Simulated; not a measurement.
# Sb6Rh2, a composed functional: a self-consistent calculation at fixed positions

Program: an electronic-structure code (development build), plane waves with its own PAW datasets. The cell is a known structure type with other elements put in, at an estimated volume. It was generated, and needn't be a real material.

## Input

Lengths are in Å, energies in eV and positions fractional. Keys for the starting density, mixing and convergence are left out.

```yaml
crystal:
  lattice:
    - [5.14198452, 0.0, 0.0]
    - [-2.57099226, 4.45309322, 0.0]
    - [0.0, 0.0, 7.82583798]
  atoms:
    - { symbol: Sb, position: [0.818, 0.182, 0.083] }
    - { symbol: Sb, position: [0.636, 0.818, 0.583] }
    - { symbol: Sb, position: [0.818, 0.636, 0.083] }
    - { symbol: Sb, position: [0.182, 0.818, 0.583] }
    - { symbol: Sb, position: [0.364, 0.182, 0.083] }
    - { symbol: Sb, position: [0.182, 0.364, 0.583] }
    - { symbol: Rh, position: [0.3333, 0.6667, 0.25] }
    - { symbol: Rh, position: [0.6666, 0.3333, 0.75] }
kpoints:
  mp_grid: { grid: [4, 4, 3], shift: [0.0, 0.0, 0.5] }
magnetization:
  spin_polarized: false
scf:
  occupations: { method: fermi_dirac }
  lower_state_search: "off"
hamiltonian:
  pseudopotentials: { kind: paw }
  xc: { exchange: { b88: 0.13, rpbe: 0.87 }, correlation: pbe }
basis:
  ecutwfc: 420
```

## Result

- Free energy: -51775.9584 eV per cell, -6471.9948 eV per atom (its zero depends on the PAW datasets)
- Energy extrapolated to zero smearing: -51775.9084 eV per cell
- Valence electrons: 124
- k-points at the start of the run: 17
- Spin: not polarised

Electrons near each atom are the smooth valence density's integral over a sphere (radii in Å: Sb 1.40, Rh 1.40). The spheres may overlap, only waves up to 11 Å⁻¹ are summed, and the values aren't ionic charges.

| Atom | Electrons |
|---|---|
| Sb 1 | 13.73 |
| Sb 2 | 13.73 |
| Sb 3 | 13.73 |
| Sb 4 | 13.73 |
| Sb 5 | 13.73 |
| Sb 6 | 13.73 |
| Rh 7 | 16.22 |
| Rh 8 | 16.22 |

Long-wave Fourier components of the smooth valence density, as its integral over the cell times exp(-iG·r), in electrons:

| h k l | d, Å | Re | Im |
|---|---|---|---|
| 0 1 0 | 4.453 | -9.69 | 0.00 |
| 1 0 0 | 4.453 | -9.69 | 0.00 |
| 1 -1 0 | 4.453 | -9.69 | 0.00 |
| 0 0 2 | 3.913 | 6.54 | -55.2 |
| 0 1 1 | 3.870 | 10.9 | -19.6 |
| 0 1 -1 | 3.870 | -10.9 | -19.6 |
| 1 0 1 | 3.870 | -10.9 | 19.6 |
| 1 0 -1 | 3.870 | 10.9 | 19.6 |
| 1 -1 1 | 3.870 | 10.9 | -19.6 |
| 1 -1 -1 | 3.870 | -10.9 | -19.6 |
| 0 1 2 | 2.939 | 12.1 | -2.51 |
| 0 1 -2 | 2.939 | 12.1 | 2.51 |
| 1 0 2 | 2.939 | 12.1 | -2.51 |
| 1 0 -2 | 2.939 | 12.1 | 2.52 |

This state isn't known to be the ground state.
